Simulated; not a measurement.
# Ru3Er, PBEsol: a self-consistent calculation at fixed positions

Program: an electronic-structure code (development build), plane waves with its own PAW datasets. The cell is a known structure type with other elements put in, at an estimated volume. It was generated, and needn't be a real material.

## Input

Lengths are in Å, energies in eV and positions fractional. Keys for the starting density, mixing and convergence are left out.

```yaml
crystal:
  lattice:
    - [4.07370963, 0.0, 0.0]
    - [0.0, 4.07370963, 0.0]
    - [0.0, 0.0, 4.07370963]
  atoms:
    - { symbol: Ru, position: [0.0, 0.5, 0.5], spin: 2, spin_axis: [0.44721, 0.0, 0.89443] }
    - { symbol: Ru, position: [0.5, 0.0, 0.5], spin: 2, spin_axis: [0.44721, 0.0, -0.89443] }
    - { symbol: Ru, position: [0.5, 0.5, 0.0], spin: 2, spin_axis: [0.44721, 0.0, 0.89443] }
    - { symbol: Er, position: [0.0, 0.0, 0.0], spin: 3, spin_axis: [0.44721, 0.0, -0.89443] }
kpoints:
  mp_grid: { grid: [5, 5, 5], shift: [0.5, 0.5, 0.5] }
magnetization:
  noncollinear: true
  spin_orbit: false
scf:
  occupations: { method: methfessel_paxton, width: 0.1617 }
hamiltonian:
  pseudopotentials: { kind: paw }
  xc: pbesol
basis:
  ecutwfc: 420
```

## Result

- Free energy: -29421.5377 eV per cell, -7355.3844 eV per atom (its zero depends on the PAW datasets)
- Energy extrapolated to zero smearing: -29421.5408 eV per cell
- Valence electrons: 70
- k-points at the start of the run: 18
- Spin: spinor wavefunctions
- Total spin moment of the cell: about (2.2, 0.0, -3.6) μB

Electrons near each atom are the smooth valence density's integral over a sphere (radii in Å: Ru 1.40, Er 1.40). The spheres may overlap, only waves up to 11 Å⁻¹ are summed, and the values aren't ionic charges. The spin moments are the program's own, under a smooth weight round each atom that overlaps its neighbours', so an atom can show some of a neighbour's spin and they needn't add up to the total.

| Atom | Electrons | Spin moment (x, y, z), μB |
|---|---|---|
| Ru 1 | 15.05 | 0.19, 0.00, -0.31 |
| Ru 2 | 15.05 | 0.20, 0.00, -0.33 |
| Ru 3 | 15.05 | 0.19, 0.00, -0.31 |
| Er 4 | 20.28 | 1.43, 0.00, -2.33 |

Long-wave Fourier components of the smooth valence density, as its integral over the cell times exp(-iG·r), in electrons:

| h k l | d, Å | Re | Im |
|---|---|---|---|
| 0 0 1 | 4.074 | 5.12 | 0.00 |
| 0 1 0 | 4.074 | 5.11 | 0.00 |
| 1 0 0 | 4.074 | 5.12 | 0.00 |
| 0 1 1 | 2.881 | 4.78 | 0.00 |
| 0 1 -1 | 2.881 | 4.78 | 0.00 |
| 1 0 1 | 2.881 | 4.79 | 0.00 |
| 1 0 -1 | 2.881 | 4.79 | 0.00 |
| 1 1 0 | 2.881 | 4.78 | 0.00 |
| 1 -1 0 | 2.881 | 4.78 | 0.00 |
| 1 1 1 | 2.352 | 33.9 | 0.00 |
| 1 1 -1 | 2.352 | 33.9 | 0.00 |
| 1 -1 1 | 2.352 | 33.9 | 0.00 |
| 1 -1 -1 | 2.352 | 33.9 | 0.00 |
| 0 0 2 | 2.037 | 28.0 | 0.00 |

A later search on this cell and these settings reached a state 11 meV per atom lower, so the state above isn't the ground state. An open f shell has many self-consistent states, and a run often ends in a higher one.
